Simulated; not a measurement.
# P2Mn4N6, LDA: a self-consistent calculation at fixed positions

Program: an electronic-structure code (development build), plane waves with its own PAW datasets. The cell is a known structure type with other elements put in, at an estimated volume. It was generated, and needn't be a real material.

## Input

Lengths are in Å, energies in eV and positions fractional. Keys for the starting density, mixing and convergence are left out.

```yaml
crystal:
  lattice:
    - [4.830613, 2.789272, 0.0]
    - [4.830613, -2.789272, 0.0]
    - [0.0, 0.0, -4.695481]
  atoms:
    - { symbol: P, position: [0.366, 0.634, 0.0] }
    - { symbol: P, position: [0.634, 0.366, 0.5] }
    - { symbol: Mn, position: [0.986, 0.348, 0.062] }
    - { symbol: Mn, position: [0.014, 0.652, 0.562] }
    - { symbol: Mn, position: [0.652, 0.014, 0.062] }
    - { symbol: Mn, position: [0.348, 0.986, 0.562] }
    - { symbol: "N", position: [0.324, 0.676, 0.616] }
    - { symbol: "N", position: [0.676, 0.324, 0.116] }
    - { symbol: "N", position: [0.903, 0.397, 0.594] }
    - { symbol: "N", position: [0.097, 0.603, 0.094] }
    - { symbol: "N", position: [0.603, 0.097, 0.594] }
    - { symbol: "N", position: [0.397, 0.903, 0.094] }
kpoints:
  mp_grid: { grid: [4, 4, 4], shift: [0.0, 0.0, 0.0] }
magnetization:
  spin_polarized: false
scf:
  occupations: { method: fermi_dirac }
  lower_state_search: "off"
hamiltonian:
  pseudopotentials: { kind: paw }
  xc: lda
basis:
  ecutwfc: 420
```

## Result

- Free energy: -19056.2222 eV per cell, -1588.0185 eV per atom (its zero depends on the PAW datasets)
- Energy extrapolated to zero smearing: -19055.9433 eV per cell
- Valence electrons: 100
- k-points at the start of the run: 21
- Spin: not polarised

Electrons near each atom are the smooth valence density's integral over a sphere (radii in Å: P 1.39, Mn 1.40, N 1.02). The spheres may overlap, only waves up to 11 Å⁻¹ are summed, and the values aren't ionic charges.

| Atom | Electrons |
|---|---|
| P 1 | 6.78 |
| P 2 | 6.78 |
| Mn 3 | 15.18 |
| Mn 4 | 15.18 |
| Mn 5 | 15.18 |
| Mn 6 | 15.18 |
| N 7 | 5.27 |
| N 8 | 5.27 |
| N 9 | 5.05 |
| N 10 | 5.05 |
| N 11 | 5.05 |
| N 12 | 5.05 |

Long-wave Fourier components of the smooth valence density, as its integral over the cell times exp(-iG·r), in electrons:

| h k l | d, Å | Re | Im |
|---|---|---|---|
| 0 1 0 | 4.831 | 2.85 | 0.00 |
| 1 0 0 | 4.831 | 2.85 | 0.00 |
| 1 1 0 | 4.831 | -16.2 | 0.00 |
| 0 1 1 | 3.367 | -7.13 | -13.2 |
| 0 1 -1 | 3.367 | 7.13 | -13.2 |
| 1 0 1 | 3.367 | 7.13 | 13.2 |
| 1 0 -1 | 3.367 | -7.13 | 13.2 |
| 1 -1 0 | 2.789 | -42.5 | 0.00 |
| 1 2 0 | 2.789 | -21.4 | 0.00 |
| 2 1 0 | 2.789 | -21.4 | 0.00 |
| 0 2 0 | 2.416 | 11.5 | 0.00 |
| 2 0 0 | 2.416 | 11.5 | 0.00 |
| 2 2 0 | 2.415 | -19.3 | 0.00 |
| 1 -1 1 | 2.398 | 7.09 | 23.2 |

This state isn't known to be the ground state.
